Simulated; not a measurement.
# Pr2Pt10, PBE: a self-consistent calculation at fixed positions

Program: an electronic-structure code (development build), plane waves with its own PAW datasets. The cell matches entry 1537893 of the Crystallography Open Database, at 1.007 times its volume per atom.

## Input

Lengths are in Å, energies in eV and positions fractional. Keys for the starting density, mixing and convergence are left out.

```yaml
crystal:
  lattice:
    - [5.36094137, 0.0, 0.0]
    - [-5.36094137, 9.28541508, 0.0]
    - [0.0, 0.0, 4.39561105]
  atoms:
    - { symbol: Pr, position: [0.0, 0.0, 0.0], spin: 2.0 }
    - { symbol: Pr, position: [0.0, 0.5, 0.0], spin: -2.0 }
    - { symbol: Pt, position: [0.5, 0.0, 0.5] }
    - { symbol: Pt, position: [0.5, 0.5, 0.5] }
    - { symbol: Pt, position: [0.5, 0.25, 0.5] }
    - { symbol: Pt, position: [0.5, 0.75, 0.5] }
    - { symbol: Pt, position: [0.0, 0.25, 0.5] }
    - { symbol: Pt, position: [0.0, 0.75, 0.5] }
    - { symbol: Pt, position: [0.3333, 0.33335, 0.0] }
    - { symbol: Pt, position: [0.3333, 0.83335, 0.0] }
    - { symbol: Pt, position: [0.6666, 0.16665, 0.0] }
    - { symbol: Pt, position: [0.6666, 0.66665, 0.0] }
kpoints:
  mp_grid: { grid: [4, 2, 4], shift: [0.0, 0.5, 0.0] }
magnetization:
  spin_polarized: true
scf:
  occupations: { method: fermi_dirac }
hamiltonian:
  pseudopotentials: { kind: paw }
  xc: pbe
basis:
  ecutwfc: 420
```

## Result

- Free energy: -139107.7263 eV per cell, -11592.3105 eV per atom (its zero depends on the PAW datasets)
- Energy extrapolated to zero smearing: -139107.4379 eV per cell
- Valence electrons: 206
- k-points at the start of the run: 16 (the crystal's symmetry wasn't imposed)
- Spin: collinear

Electrons near each atom are the smooth valence density's integral over a sphere (radii in Å: Pr 1.40, Pt 1.40). The spheres may overlap, only waves up to 11 Å⁻¹ are summed, and the values aren't ionic charges. The spin moments are the program's own, from other spheres that don't overlap.

| Atom | Electrons | Spin moment, μB |
|---|---|---|
| Pr 1 | 10.37 | 1.98 |
| Pr 2 | 10.37 | -1.98 |
| Pt 3 | 17.15 | 0.00 |
| Pt 4 | 17.15 | 0.00 |
| Pt 5 | 17.15 | 0.00 |
| Pt 6 | 17.15 | 0.00 |
| Pt 7 | 17.15 | 0.00 |
| Pt 8 | 17.15 | 0.00 |
| Pt 9 | 17.13 | 0.01 |
| Pt 10 | 17.13 | -0.01 |
| Pt 11 | 17.13 | -0.01 |
| Pt 12 | 17.13 | 0.01 |

Long-wave Fourier components of the smooth valence density, as its integral over the cell times exp(-iG·r), in electrons:

| h k l | d, Å | Re | Im |
|---|---|---|---|
| 1 0 0 | 4.643 | -40.1 | -0.01 |
| 1 -2 0 | 4.643 | -40.1 | -0.01 |
| 0 2 0 | 4.643 | -40.1 | 0.00 |
| 0 0 1 | 4.396 | -11.0 | 0.00 |
| 1 0 1 | 3.192 | 12.1 | -0.01 |
| 1 0 -1 | 3.192 | 12.1 | -0.01 |
| 1 -2 1 | 3.192 | 12.1 | -0.01 |
| 1 -2 -1 | 3.192 | 12.1 | -0.01 |
| 0 2 1 | 3.192 | 12.1 | 0.00 |
| 0 2 -1 | 3.192 | 12.1 | 0.00 |
| 2 -2 0 | 2.680 | 28.3 | 0.02 |
| 1 2 0 | 2.680 | 28.2 | 0.01 |
| 1 -4 0 | 2.680 | 28.2 | 0.01 |
| 2 0 0 | 2.321 | 39.1 | -0.01 |

This state isn't known to be the ground state. An open f shell has many self-consistent states, and a run often ends in a higher one.
